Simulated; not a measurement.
# Au3RbSe2, PBE: a self-consistent calculation at fixed positions

Program: an electronic-structure code (development build), plane waves with its own PAW datasets. The cell is strained, with displaced atoms. It was generated, and needn't be a real material.

## Input

Lengths are in Å, energies in eV and positions fractional. Keys for the starting density, mixing and convergence are left out.

```yaml
crystal:
  lattice:
    - [5.978446, 0.00646, 0.048325]
    - [-2.983628, 5.178063, 0.007912]
    - [0.041304, 0.031655, 5.122421]
  atoms:
    - { symbol: Au, position: [0.483211, 0.003949, 0.995493] }
    - { symbol: Au, position: [0.995654, 0.505031, 0.029704] }
    - { symbol: Au, position: [0.511554, 0.479843, 0.013829] }
    - { symbol: Rb, position: [0.968094, 0.985499, 0.506275] }
    - { symbol: Se, position: [0.685354, 0.315111, 0.309372] }
    - { symbol: Se, position: [0.360434, 0.718835, 0.681367] }
kpoints:
  mp_grid: { grid: [4, 4, 4], shift: [0.0, 0.0, 0.0] }
magnetization:
  spin_polarized: false
scf:
  occupations: { method: fermi_dirac }
  lower_state_search: "off"
hamiltonian:
  pseudopotentials: { kind: paw }
  xc: pbe
basis:
  ecutwfc: 420
```

## Result

- Free energy: -53654.1102 eV per cell, -8942.3517 eV per atom (its zero depends on the PAW datasets)
- Energy extrapolated to zero smearing: -53654.1100 eV per cell
- Valence electrons: 98
- k-points at the start of the run: 36
- Spin: not polarised

Electrons near each atom are the smooth valence density's integral over a sphere (radii in Å: Au 1.40, Rb 1.40, Se 1.40). The spheres may overlap, only waves up to 11 Å⁻¹ are summed, and the values aren't ionic charges.

| Atom | Electrons |
|---|---|
| Au 1 | 18.23 |
| Au 2 | 18.14 |
| Au 3 | 17.94 |
| Rb 4 | 7.47 |
| Se 5 | 15.82 |
| Se 6 | 15.37 |

Long-wave Fourier components of the smooth valence density, as the integral over the cell of the density times exp(-iG·r), in electrons:

| h k l | d, Å | Re | Im |
|---|---|---|---|
| 1 0 0 | 5.183 | -23.7 | 3.29 |
| 0 1 0 | 5.181 | -17.5 | -0.39 |
| 1 -1 0 | 5.173 | -27.8 | -4.75 |
| 0 0 1 | 5.122 | 30.0 | -3.91 |
| 1 0 1 | 3.680 | 5.30 | -5.43 |
| 0 1 1 | 3.665 | -36.8 | 3.60 |
| 1 -1 1 | 3.654 | -29.5 | -4.56 |
| 1 -1 -1 | 3.626 | 4.76 | -8.47 |
| 0 1 -1 | 3.620 | 5.73 | -9.63 |
| 1 0 -1 | 3.607 | -32.4 | 2.87 |
| 1 1 0 | 2.993 | 12.6 | -4.30 |
| 2 -1 0 | 2.989 | 13.3 | 2.25 |
| 1 -2 0 | 2.988 | 12.9 | 4.46 |
| 1 1 1 | 2.606 | -16.3 | 0.25 |

This state isn't known to be the ground state.
